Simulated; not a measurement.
# PrSi2Os2, PBE +U: a self-consistent calculation at fixed positions

Program: an electronic-structure code (development build), plane waves with its own PAW datasets. The cell is strained, with displaced atoms. It was generated, and needn't be a real material.

## Input

Lengths are in Å, energies in eV and positions fractional. Keys for the starting density, mixing and convergence are left out.

```yaml
crystal:
  lattice:
    - [0.062699, 4.015375, 0.002872]
    - [4.027714, 0.062699, -0.047267]
    - [2.101349, 2.035626, -4.906636]
  atoms:
    - { symbol: Pr, position: [0.971956, 0.984988, 0.005723] }
    - { symbol: Si, position: [0.335534, 0.406181, 0.266766] }
    - { symbol: Si, position: [0.682111, 0.571175, 0.686409] }
    - { symbol: Os, position: [0.80234, 0.167953, 0.49352] }
    - { symbol: Os, position: [0.181717, 0.768378, 0.525587] }
kpoints:
  mp_grid: { grid: [5, 5, 4], shift: [0.0, 0.0, 0.0] }
magnetization:
  spin_polarized: true
scf:
  occupations: { method: methfessel_paxton, width: 0.0297 }
hamiltonian:
  pseudopotentials: { kind: paw }
  xc: pbe
  hubbard:
    projectors: atomic
    sites:
      - { species: Os, l: d, u_eff: 0.64 }
      - { species: Pr, l: f, u_eff: 5.99 }
basis:
  ecutwfc: 420
```

## Result

- Free energy: -30969.7422 eV per cell, -6193.9484 eV per atom (its zero depends on the PAW datasets)
- Energy extrapolated to zero smearing: -30969.7422 eV per cell
- Valence electrons: 53
- k-points at the start of the run: 51
- Spin: collinear
- Total spin moment of the cell: about 2.0 μB

Electrons near each atom are the smooth valence density's integral over a sphere (radii in Å: Pr 1.40, Si 1.40, Os 1.40). The spheres may overlap, only waves up to 11 Å⁻¹ are summed, and the values aren't ionic charges. The spin moments are the program's own, from other spheres that don't overlap.

| Atom | Electrons | Spin moment, μB |
|---|---|---|
| Pr 1 | 10.55 | 1.96 |
| Si 2 | 4.45 | -0.01 |
| Si 3 | 5.44 | 0.00 |
| Os 4 | 16.03 | -0.02 |
| Os 5 | 16.06 | -0.02 |

Long-wave Fourier components of the smooth valence density, as the integral over the cell of the density times exp(-iG·r), in electrons:

| h k l | d, Å | Re | Im |
|---|---|---|---|
| 0 0 1 | 4.883 | -17.6 | 1.04 |
| 0 1 1 | 3.753 | -2.46 | -1.06 |
| 1 0 0 | 3.715 | 13.8 | 1.81 |
| 1 0 1 | 3.710 | -1.52 | 0.84 |
| 0 1 0 | 3.692 | 10.8 | 1.84 |
| 1 1 1 | 2.888 | -10.3 | -1.83 |
| 1 -1 0 | 2.799 | -6.43 | 2.16 |
| 0 1 2 | 2.561 | 13.0 | 1.20 |
| 1 0 -1 | 2.531 | -1.69 | -0.17 |
| 1 0 2 | 2.526 | 7.87 | 0.47 |
| 0 1 -1 | 2.503 | 1.88 | -0.35 |
| 1 1 2 | 2.502 | 18.0 | 2.58 |
| 1 1 0 | 2.469 | 17.6 | 4.62 |
| 1 -1 -1 | 2.447 | 13.0 | -0.19 |

This state isn't known to be the ground state. An open f shell has many self-consistent states, and a run often ends in a higher one.
